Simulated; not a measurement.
# Pd3S8As2, PBE: a self-consistent calculation at fixed positions

Program: an electronic-structure code (development build), plane waves with its own PAW datasets. The cell is disordered. It was generated, and needn't be a real material.

## Input

Lengths are in Å, energies in eV and positions fractional. Keys for the starting density, mixing and convergence are left out.

```yaml
crystal:
  lattice:
    - [7.834755, 1.165284, 0.520122]
    - [0.991558, 6.820115, -0.599224]
    - [0.226969, 0.873322, 6.256178]
  atoms:
    - { symbol: Pd, position: [0.306757, 0.911996, 0.108595] }
    - { symbol: Pd, position: [0.889288, 0.479598, 0.585591] }
    - { symbol: Pd, position: [0.172466, 0.035574, 0.600362] }
    - { symbol: S, position: [0.459617, 0.660646, 0.71717] }
    - { symbol: S, position: [0.739731, 0.608627, 0.032524] }
    - { symbol: S, position: [0.984088, 0.800015, 0.289902] }
    - { symbol: S, position: [0.256613, 0.392024, 0.355624] }
    - { symbol: S, position: [0.622331, 0.874969, 0.345085] }
    - { symbol: S, position: [0.935992, 0.204042, 0.076257] }
    - { symbol: As, position: [0.538775, 0.038084, 0.739411] }
    - { symbol: As, position: [0.542159, 0.333888, 0.023714] }
    - { symbol: S, position: [0.601719, 0.341948, 0.448318] }
    - { symbol: S, position: [0.010568, 0.751887, 0.851518] }
kpoints:
  mp_grid: { grid: [3, 3, 3], shift: [0.5, 0.5, 0.0] }
magnetization:
  spin_polarized: false
scf:
  occupations: { method: fermi_dirac }
  lower_state_search: "off"
hamiltonian:
  pseudopotentials: { kind: paw }
  xc: pbe
basis:
  ecutwfc: 420
```

## Result

- Free energy: -37835.0297 eV per cell, -2910.3869 eV per atom (its zero depends on the PAW datasets)
- Energy extrapolated to zero smearing: -37834.8154 eV per cell
- Valence electrons: 132
- k-points at the start of the run: 14
- Spin: not polarised

Electrons near each atom are the smooth valence density's integral over a sphere (radii in Å: Pd 1.40, S 1.32, As 1.40). The spheres may overlap, only waves up to 11 Å⁻¹ are summed, and the values aren't ionic charges.

| Atom | Electrons |
|---|---|
| Pd 1 | 16.81 |
| Pd 2 | 16.78 |
| Pd 3 | 16.77 |
| S 4 | 4.89 |
| S 5 | 4.88 |
| S 6 | 4.81 |
| S 7 | 4.85 |
| S 8 | 4.90 |
| S 9 | 4.81 |
| As 10 | 13.51 |
| As 11 | 13.47 |
| S 12 | 4.90 |
| S 13 | 4.83 |

Long-wave Fourier components of the smooth valence density, as its integral over the cell times exp(-iG·r), in electrons:

| h k l | d, Å | Re | Im |
|---|---|---|---|
| 1 0 0 | 7.573 | -10.2 | -5.12 |
| 0 1 0 | 6.638 | 13.3 | -3.44 |
| 0 0 1 | 6.273 | -2.61 | 10.2 |
| 1 1 0 | 5.858 | -3.85 | -23.1 |
| 1 0 1 | 5.114 | -25.3 | -0.91 |
| 0 1 1 | 4.612 | 8.38 | 6.43 |
| 1 0 -1 | 4.590 | -14.5 | -1.72 |
| 1 1 1 | 4.525 | 21.0 | -0.81 |
| 0 1 -1 | 4.508 | 0.33 | -0.49 |
| 1 -1 0 | 4.423 | -16.0 | -38.8 |
| 1 1 -1 | 4.074 | 11.6 | 20.8 |
| 2 0 0 | 3.787 | 10.7 | -2.54 |
| 2 1 0 | 3.768 | -19.2 | -27.7 |
| 1 -1 1 | 3.701 | 2.25 | -12.1 |

This state isn't known to be the ground state.
